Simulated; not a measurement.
# CY2, a composed functional: a self-consistent calculation at fixed positions

Program: an electronic-structure code (development build), plane waves with its own PAW datasets. The cell is disordered. It was generated, and needn't be a real material.

## Input

Lengths are in Å, energies in eV and positions fractional. Keys for the starting density, mixing and convergence are left out.

```yaml
crystal:
  lattice:
    - [4.338034, -0.383029, 0.732179]
    - [-0.439441, 4.060175, 0.153324]
    - [0.935001, -0.44407, 4.25862]
  atoms:
    - { symbol: C, position: [0.413507, 0.021103, 0.36751] }
    - { symbol: "Y", position: [0.914405, 0.292421, 0.491418] }
    - { symbol: "Y", position: [0.341437, 0.721978, 0.871838] }
kpoints:
  mp_grid: { grid: [5, 5, 5], shift: [0.5, 0.0, 0.5] }
magnetization:
  spin_polarized: false
scf:
  occupations: { method: fermi_dirac }
  lower_state_search: "off"
hamiltonian:
  pseudopotentials: { kind: paw }
  xc: { exchange: { b88: 0.16, rpw86: 0.84 }, correlation: pbesol }
basis:
  ecutwfc: 420
```

## Result

- Free energy: -8034.0015 eV per cell, -2678.0005 eV per atom (its zero depends on the PAW datasets)
- Energy extrapolated to zero smearing: -8033.9545 eV per cell
- Valence electrons: 26
- k-points at the start of the run: 63
- Spin: not polarised

Electrons near each atom are the smooth valence density's integral over a sphere (radii in Å: C 1.06, Y 1.40). The spheres may overlap, only waves up to 11 Å⁻¹ are summed, and the values aren't ionic charges.

| Atom | Electrons |
|---|---|
| C 1 | 3.48 |
| Y 2 | 8.98 |
| Y 3 | 8.99 |

Long-wave Fourier components of the smooth valence density, as its integral over the cell times exp(-iG·r), in electrons:

| h k l | d, Å | Re | Im |
|---|---|---|---|
| 0 0 1 | 4.054 | -4.24 | 2.31 |
| 1 0 0 | 4.029 | -0.49 | -3.86 |
| 0 1 0 | 4.015 | 0.14 | -0.26 |
| 1 0 1 | 3.604 | -3.22 | -6.79 |
| 1 -1 0 | 3.113 | -9.91 | 5.94 |
| 1 -1 1 | 2.932 | -1.11 | -1.26 |
| 0 1 -1 | 2.879 | 3.17 | 10.6 |
| 0 1 1 | 2.827 | -4.83 | 6.09 |
| 1 1 0 | 2.635 | 3.38 | -6.86 |
| 1 1 1 | 2.486 | 3.02 | 7.23 |
| 1 0 -1 | 2.441 | -5.73 | -3.13 |
| 1 -1 -1 | 2.173 | 3.59 | 0.70 |
| 1 0 2 | 2.161 | 6.38 | -0.70 |
| 2 0 1 | 2.150 | -4.16 | -3.07 |

This state isn't known to be the ground state.
